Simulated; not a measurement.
# S2NdLi, PBE +U: a self-consistent calculation at fixed positions

Program: an electronic-structure code (development build), plane waves with its own PAW datasets. The cell is a known structure type with other elements put in, then strained and with its atoms displaced. It was generated, and needn't be a real material.

## Input

Lengths are in Å, energies in eV and positions fractional. Keys for the starting density, mixing and convergence are left out.

```yaml
crystal:
  lattice:
    - [-0.045015, 3.409153, 3.376546]
    - [3.387992, -0.024782, 3.356313]
    - [3.45596, 3.456889, -0.092751]
  atoms:
    - { symbol: S, position: [0.266089, 0.310168, 0.249581] }
    - { symbol: S, position: [0.750062, 0.629324, 0.861912] }
    - { symbol: Nd, position: [0.487818, 0.511027, 0.550963] }
    - { symbol: Li, position: [0.121157, 0.932144, 0.044018] }
kpoints:
  mp_grid: { grid: [5, 5, 5], shift: [0.5, 0.5, 0.5] }
magnetization:
  spin_polarized: true
scf:
  occupations: { method: fermi_dirac }
hamiltonian:
  pseudopotentials: { kind: paw }
  xc: pbe
  hubbard:
    projectors: all-electron-ortho-atomic
    sites: [{ species: Nd, l: f, u: 4.83, j: 0.92 }]
basis:
  ecutwfc: 420
```

## Result

- Free energy: -9346.0007 eV per cell, -2336.5002 eV per atom (its zero depends on the PAW datasets)
- Energy extrapolated to zero smearing: -9346.0005 eV per cell
- Valence electrons: 29
- k-points at the start of the run: 63
- Spin: collinear
- Total spin moment of the cell: about 3.0 μB

Electrons near each atom are the smooth valence density's integral over a sphere (radii in Å: S 1.32, Nd 1.40, Li 1.40). The spheres may overlap, only waves up to 11 Å⁻¹ are summed, and the values aren't ionic charges. The spin moments are the program's own, from other spheres that don't overlap.

| Atom | Electrons | Spin moment, μB |
|---|---|---|
| S 1 | 5.39 | -0.02 |
| S 2 | 5.40 | -0.03 |
| Nd 3 | 11.45 | 2.96 |
| Li 4 | 2.65 | 0.00 |

Eigenvalues of the Hubbard occupation matrices (spin up; spin down):

- Nd 3 4f: 0.01 0.01 0.01 0.07 1.00 1.00 1.00; 0.00 0.01 0.01 0.01 0.01 0.01 0.06

Long-wave Fourier components of the smooth valence density, as its integral over the cell times exp(-iG·r), in electrons:

| h k l | d, Å | Re | Im |
|---|---|---|---|
| 0 0 1 | 4.046 | -3.76 | 1.25 |
| 1 0 0 | 3.971 | -7.50 | -2.09 |
| 0 1 0 | 3.940 | -10.8 | 0.69 |
| 1 1 1 | 3.902 | -4.47 | 1.01 |
| 1 0 1 | 3.445 | 2.46 | -1.04 |
| 0 1 1 | 3.443 | 2.50 | -1.54 |
| 1 1 0 | 3.411 | 4.04 | -1.35 |
| 1 0 -1 | 2.464 | 8.98 | 2.04 |
| 0 1 -1 | 2.450 | 7.78 | 3.36 |
| 1 1 2 | 2.443 | 7.68 | -5.85 |
| 1 -1 0 | 2.428 | 8.17 | -1.47 |
| 2 1 1 | 2.399 | 7.74 | -3.47 |
| 1 2 1 | 2.384 | 8.04 | -2.08 |
| 0 1 2 | 2.101 | -1.25 | 2.20 |

This state isn't known to be the ground state. An open f shell has many self-consistent states, and a run often ends in a higher one.
